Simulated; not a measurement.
# LuPd, PBE: a self-consistent calculation at fixed positions

Program: an electronic-structure code (development build), plane waves with its own PAW datasets. The cell is strained, with displaced atoms. It was generated, and needn't be a real material.

## Input

Lengths are in Å, energies in eV and positions fractional. Keys for the starting density, mixing and convergence are left out.

```yaml
crystal:
  lattice:
    - [3.541229, 0.053932, -0.034259]
    - [0.053932, 3.48227, 0.005443]
    - [-0.034259, 0.005443, 3.521923]
  atoms:
    - { symbol: Lu, position: [0.056294, 0.978728, 0.025255] }
    - { symbol: Pd, position: [0.431429, 0.499975, 0.502608] }
kpoints:
  mp_grid: { grid: [5, 5, 5], shift: [0.0, 0.5, 0.5] }
magnetization:
  spin_polarized: false
scf:
  occupations: { method: fermi_dirac }
  lower_state_search: "off"
hamiltonian:
  pseudopotentials: { kind: paw }
  xc: pbe
basis:
  ecutwfc: 420
```

## Result

- Free energy: -21706.8362 eV per cell, -10853.4181 eV per atom (its zero depends on the PAW datasets)
- Energy extrapolated to zero smearing: -21706.8143 eV per cell
- Valence electrons: 43
- k-points at the start of the run: 63
- Spin: not polarised

Electrons near each atom are the smooth valence density's integral over a sphere (radii in Å: Lu 1.40, Pd 1.40). The spheres may overlap, only waves up to 11 Å⁻¹ are summed, and the values aren't ionic charges.

| Atom | Electrons |
|---|---|
| Lu 1 | 22.90 |
| Pd 2 | 17.31 |

Long-wave Fourier components of the smooth valence density, as its integral over the cell times exp(-iG·r), in electrons:

| h k l | d, Å | Re | Im |
|---|---|---|---|
| 1 0 0 | 3.539 | 5.65 | -12.0 |
| 0 0 1 | 3.521 | 5.35 | -2.75 |
| 0 1 0 | 3.481 | 5.41 | 2.49 |
| 1 0 -1 | 2.521 | 23.9 | 1.31 |
| 1 1 0 | 2.521 | 23.9 | 0.80 |
| 0 1 1 | 2.480 | 24.8 | -0.54 |
| 1 0 1 | 2.472 | 22.0 | -3.48 |
| 0 1 -1 | 2.471 | 24.1 | 4.49 |
| 1 -1 0 | 2.445 | 21.9 | -3.00 |
| 1 1 -1 | 2.061 | 6.07 | -4.10 |
| 1 1 1 | 2.039 | 5.06 | -7.78 |
| 1 -1 -1 | 2.023 | 5.37 | -7.33 |
| 1 -1 1 | 1.993 | 3.39 | -10.5 |
| 2 0 0 | 1.770 | 12.2 | -2.50 |

This state isn't known to be the ground state.
